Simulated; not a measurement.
# Ni2Cl2As2H10, a composed functional: a self-consistent calculation at fixed positions

Program: an electronic-structure code (development build), plane waves with its own PAW datasets. The cell is a known structure type with other elements put in, then strained and with its atoms displaced. It was generated, and needn't be a real material.

## Input

Lengths are in Å, energies in eV and positions fractional. Keys for the starting density, mixing and convergence are left out.

```yaml
crystal:
  lattice:
    - [6.530517, -0.038065, -0.009322]
    - [-2.434187, 6.103108, 0.123686]
    - [-0.476062, -1.712921, 4.710409]
  atoms:
    - { symbol: Ni, position: [0.345751, 0.726067, 0.8384] }
    - { symbol: Ni, position: [0.641718, 0.260221, 0.185513] }
    - { symbol: Cl, position: [0.24651, 0.992114, 0.40016] }
    - { symbol: Cl, position: [0.754189, 0.019628, 0.583857] }
    - { symbol: As, position: [0.166092, 0.398308, 0.158047] }
    - { symbol: As, position: [0.810512, 0.621729, 0.837157] }
    - { symbol: H, position: [0.512107, 0.024105, 0.762959] }
    - { symbol: H, position: [0.518755, 0.981597, 0.251225] }
    - { symbol: H, position: [0.225494, 0.61306, 0.412005] }
    - { symbol: H, position: [0.759538, 0.352931, 0.538601] }
    - { symbol: H, position: [0.253574, 0.414556, 0.882562] }
    - { symbol: H, position: [0.773833, 0.55944, 0.136085] }
    - { symbol: H, position: [0.906915, 0.188114, 0.068277] }
    - { symbol: H, position: [0.084294, 0.810341, 0.963063] }
    - { symbol: H, position: [0.363428, 0.296375, 0.27272] }
    - { symbol: H, position: [0.646847, 0.716732, 0.73156] }
kpoints:
  mp_grid: { grid: [3, 3, 4], shift: [0.0, 0.0, 0.5] }
magnetization:
  spin_polarized: false
scf:
  occupations: { method: fermi_dirac }
  lower_state_search: "off"
hamiltonian:
  pseudopotentials: { kind: paw }
  xc:
    exchange: { pbe: { weight: 1.0, kappa: 1.269, mu: 0.1817 } }
    correlation: lda
basis:
  ecutwfc: 420
```

## Result

- Free energy: -23808.0444 eV per cell, -1488.0028 eV per atom (its zero depends on the PAW datasets)
- Energy extrapolated to zero smearing: -23807.9850 eV per cell
- Valence electrons: 90
- k-points at the start of the run: 18
- Spin: not polarised

Electrons near each atom are the smooth valence density's integral over a sphere (radii in Å: Ni 1.38, Cl 1.28, As 1.40, H 0.66). The spheres may overlap, only waves up to 11 Å⁻¹ are summed, and the values aren't ionic charges.

| Atom | Electrons |
|---|---|
| Ni 1 | 17.19 |
| Ni 2 | 17.38 |
| Cl 3 | 6.20 |
| Cl 4 | 6.21 |
| As 5 | 14.35 |
| As 6 | 14.19 |
| H 7 | 0.53 |
| H 8 | 0.55 |
| H 9 | 0.70 |
| H 10 | 0.62 |
| H 11 | 0.69 |
| H 12 | 0.65 |
| H 13 | 0.62 |
| H 14 | 0.61 |
| H 15 | 0.60 |
| H 16 | 0.68 |

Long-wave Fourier components of the smooth valence density, as its integral over the cell times exp(-iG·r), in electrons:

| h k l | d, Å | Re | Im |
|---|---|---|---|
| 1 0 0 | 5.909 | -9.08 | 0.32 |
| 0 1 0 | 5.762 | -12.5 | 0.39 |
| 1 -1 0 | 5.403 | -19.5 | 0.96 |
| 0 0 1 | 4.743 | 19.9 | -1.84 |
| 0 1 -1 | 4.433 | 21.7 | 3.46 |
| 1 0 -1 | 4.163 | 0.01 | -2.30 |
| 1 -1 1 | 3.768 | -10.8 | 5.33 |
| 1 1 0 | 3.466 | 5.05 | 2.14 |
| 1 -1 -1 | 3.390 | -0.80 | -1.60 |
| 1 0 1 | 3.362 | -2.72 | -2.03 |
| 1 1 -1 | 3.359 | -16.2 | -0.22 |
| 2 -1 0 | 3.233 | 41.1 | 4.32 |
| 0 1 1 | 3.190 | -52.2 | 2.11 |
| 1 -2 0 | 3.160 | 1.46 | -4.26 |

This state isn't known to be the ground state.
